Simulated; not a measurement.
# Y3Ge3Mg3, a composed functional: a self-consistent calculation at fixed positions

Program: an electronic-structure code (development build), plane waves with its own PAW datasets. The cell is a known structure type with other elements put in, then strained and with its atoms displaced. It was generated, and needn't be a real material.

## Input

Lengths are in Å, energies in eV and positions fractional. Keys for the starting density, mixing and convergence are left out.

```yaml
crystal:
  lattice:
    - [3.621169, 6.380228, 0.035879]
    - [-3.680991, 6.414766, -0.011867]
    - [0.029036, 0.008431, 4.480223]
  atoms:
    - { symbol: "Y", position: [0.600185, 0.426553, 0.494613] }
    - { symbol: "Y", position: [0.41822, 0.043815, 0.452322] }
    - { symbol: "Y", position: [0.960042, 0.599175, 0.521174] }
    - { symbol: Ge, position: [0.339629, 0.318474, 0.97941] }
    - { symbol: Ge, position: [0.657571, 0.631957, 0.902546] }
    - { symbol: Ge, position: [0.03784, 0.991279, 0.459955] }
    - { symbol: Mg, position: [0.313539, 0.706505, 0.045708] }
    - { symbol: Mg, position: [0.768293, 0.98948, 0.018101] }
    - { symbol: Mg, position: [0.007877, 0.253015, 0.014341] }
kpoints:
  mp_grid: { grid: [2, 2, 2], shift: [0, 0, 0] }
magnetization:
  spin_polarized: false
scf:
  occupations: { method: fermi_dirac }
hamiltonian:
  pseudopotentials: { kind: paw }
  xc:
    exchange: hjs_pbesol
    correlation: pbesol
    exx: { coeff: 0.207, omega: 0.272 }
basis:
  ecutwfc: 420
```

## Result

The hybrid ran on the mesh above. Its free energy and density were then corrected to a 3×3×4 mesh, by adding the change that a PBEsol run showed between the two meshes.

- Free energy: -29969.0351 eV per cell, -3329.8928 eV per atom (its zero depends on the PAW datasets)
- Valence electrons: 105
- k-points at the start of the run: 8
- Spin: not polarised

Electrons near each atom are the smooth valence density's integral over a sphere (radii in Å: Y 1.40, Ge 1.40, Mg 1.40). The spheres may overlap, only waves up to 11 Å⁻¹ are summed, and the values aren't ionic charges.

| Atom | Electrons |
|---|---|
| Y 1 | 8.95 |
| Y 2 | 8.85 |
| Y 3 | 8.84 |
| Ge 4 | 13.01 |
| Ge 5 | 13.22 |
| Ge 6 | 12.87 |
| Mg 7 | 9.08 |
| Mg 8 | 8.91 |
| Mg 9 | 9.02 |

Long-wave Fourier components of the smooth valence density, as its integral over the cell times exp(-iG·r), in electrons:

| h k l | d, Å | Re | Im |
|---|---|---|---|
| 1 1 0 | 6.397 | 2.91 | -5.52 |
| 0 1 0 | 6.367 | -1.57 | -2.45 |
| 1 0 0 | 6.316 | -1.30 | 0.20 |
| 0 0 1 | 4.480 | 12.2 | -0.18 |
| 1 2 0 | 3.698 | 13.0 | 14.4 |
| 0 1 -1 | 3.680 | -7.56 | 7.10 |
| 1 0 1 | 3.677 | -17.6 | -5.26 |
| 1 1 1 | 3.676 | -2.04 | -4.68 |
| 2 1 0 | 3.668 | 12.4 | -4.02 |
| 1 1 -1 | 3.663 | -9.07 | 7.86 |
| 1 -1 0 | 3.651 | 21.8 | -1.37 |
| 0 1 1 | 3.648 | -13.2 | -13.1 |
| 1 0 -1 | 3.631 | -3.84 | 2.96 |
| 2 2 0 | 3.199 | 3.25 | -11.3 |

This state isn't known to be the ground state.
